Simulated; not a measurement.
# Au2P2O8, BLYP: a self-consistent calculation at fixed positions

Program: an electronic-structure code (development build), plane waves with its own PAW datasets. The cell is a known structure type with other elements put in, then strained and with its atoms displaced. It was generated, and needn't be a real material.

## Input

Lengths are in Å, energies in eV and positions fractional. Keys for the starting density, mixing and convergence are left out.

```yaml
crystal:
  lattice:
    - [4.527925, -0.0084, -0.007713]
    - [-0.012197, 6.521391, -0.008454]
    - [-0.483202, -0.004712, 4.335904]
  atoms:
    - { symbol: Au, position: [0.144552, 0.257318, 0.17591] }
    - { symbol: Au, position: [0.855217, 0.748795, 0.832624] }
    - { symbol: P, position: [0.362476, 0.7575, 0.308824] }
    - { symbol: P, position: [0.618408, 0.249032, 0.696227] }
    - { symbol: O, position: [0.688196, 0.756376, 0.23352] }
    - { symbol: O, position: [0.320887, 0.249646, 0.778378] }
    - { symbol: O, position: [0.59296, 0.252445, 0.37513] }
    - { symbol: O, position: [0.395067, 0.743914, 0.634847] }
    - { symbol: O, position: [0.205006, 0.57634, 0.188749] }
    - { symbol: O, position: [0.799952, 0.076816, 0.836773] }
    - { symbol: O, position: [0.792046, 0.419961, 0.82845] }
    - { symbol: O, position: [0.206632, 0.920848, 0.167802] }
kpoints:
  mp_grid: { grid: [4, 3, 4], shift: [0.0, 0.5, 0.5] }
magnetization:
  spin_polarized: false
scf:
  occupations: { method: methfessel_paxton, width: 0.1282 }
  lower_state_search: "off"
hamiltonian:
  pseudopotentials: { kind: paw }
  xc: blyp
basis:
  ecutwfc: 420
```

## Result

- Free energy: -32412.1285 eV per cell, -2701.0107 eV per atom (its zero depends on the PAW datasets)
- Energy extrapolated to zero smearing: -32412.1284 eV per cell
- Valence electrons: 96
- k-points at the start of the run: 24
- Spin: not polarised

Electrons near each atom are the smooth valence density's integral over a sphere (radii in Å: Au 1.40, P 1.39, O 0.95). The spheres may overlap, only waves up to 11 Å⁻¹ are summed, and the values aren't ionic charges.

| Atom | Electrons |
|---|---|
| Au 1 | 17.84 |
| Au 2 | 17.81 |
| P 3 | 11.92 |
| P 4 | 12.11 |
| O 5 | 5.91 |
| O 6 | 6.06 |
| O 7 | 6.06 |
| O 8 | 6.02 |
| O 9 | 6.02 |
| O 10 | 5.95 |
| O 11 | 6.01 |
| O 12 | 6.08 |

Long-wave Fourier components of the smooth valence density, as its integral over the cell times exp(-iG·r), in electrons:

| h k l | d, Å | Re | Im |
|---|---|---|---|
| 0 1 0 | 6.521 | -0.76 | -0.04 |
| 1 0 0 | 4.499 | 7.33 | -0.49 |
| 0 0 1 | 4.335 | 15.9 | -0.49 |
| 1 -1 0 | 3.710 | 12.0 | -0.04 |
| 1 1 0 | 3.696 | -12.4 | 1.21 |
| 0 1 -1 | 3.615 | 8.98 | -0.16 |
| 0 1 1 | 3.606 | -7.84 | 0.44 |
| 1 0 -1 | 3.313 | 38.6 | 1.49 |
| 0 2 0 | 3.261 | -36.6 | 1.44 |
| 1 0 1 | 2.960 | -7.04 | 0.21 |
| 1 -1 -1 | 2.955 | -1.25 | -0.47 |
| 1 1 -1 | 2.953 | -0.42 | -1.11 |
| 1 -1 1 | 2.700 | 19.4 | 0.00 |
| 1 1 1 | 2.691 | -17.9 | 0.93 |

This state isn't known to be the ground state.
